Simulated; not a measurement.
# O, PBE: a self-consistent calculation at fixed positions

Program: an electronic-structure code (development build), plane waves with its own PAW datasets. The system is an isolated atom, molecule or cluster in a periodic box.

## Input

Lengths are in Å, energies in eV and positions fractional. Keys for the starting density, mixing and convergence are left out.

```yaml
crystal:
  lattice:
    - [5.807711, 0.0, 0.0]
    - [0.0, 8.9835, 0.0]
    - [0.0, 0.0, 6.953454]
  atoms:
    - { symbol: O, position: [0.092435, 0.416161, 0.110864] }
kpoints:
  mp_grid: { grid: [1, 1, 1], shift: [0.0, 0.0, 0.0] }
magnetization:
  spin_polarized: false
scf:
  occupations: { method: fermi_dirac }
  lower_state_search: "off"
hamiltonian:
  pseudopotentials: { kind: paw }
  xc: pbe
basis:
  ecutwfc: 420
```

## Result

- Free energy: -560.3328 eV per cell, -560.3328 eV per atom (its zero depends on the PAW datasets)
- Energy extrapolated to zero smearing: -560.1419 eV per cell
- Valence electrons: 6
- k-points at the start of the run: 1
- Spin: not polarised

Electrons near each atom are the smooth valence density's integral over a sphere (radii in Å: O 0.95). The spheres may overlap, only waves up to 11 Å⁻¹ are summed, and the values aren't ionic charges.

| Atom | Electrons |
|---|---|
| O 1 | 5.00 |

Long-wave Fourier components of the smooth valence density, as its integral over the cell times exp(-iG·r), in electrons:

| h k l | d, Å | Re | Im |
|---|---|---|---|
| 0 1 0 | 8.983 | -4.96 | -2.89 |
| 0 0 1 | 6.954 | 4.28 | -3.58 |
| 1 0 0 | 5.808 | 4.52 | -2.97 |
| 0 1 1 | 5.499 | -5.27 | 0.90 |
| 0 1 -1 | 5.499 | -1.82 | -5.03 |
| 1 1 0 | 4.877 | -5.18 | 0.28 |
| 1 -1 0 | 4.877 | -2.32 | 4.64 |
| 0 2 0 | 4.492 | 2.50 | 4.40 |
| 1 0 1 | 4.457 | 1.46 | -4.83 |
| 1 0 -1 | 4.457 | 5.02 | 0.58 |
| 1 1 1 | 3.993 | -3.55 | 3.31 |
| 1 1 -1 | 3.993 | -3.88 | -2.91 |
| 1 -1 1 | 3.993 | 1.12 | 4.72 |
| 1 -1 -1 | 3.993 | -4.45 | 1.94 |

This state isn't known to be the ground state.
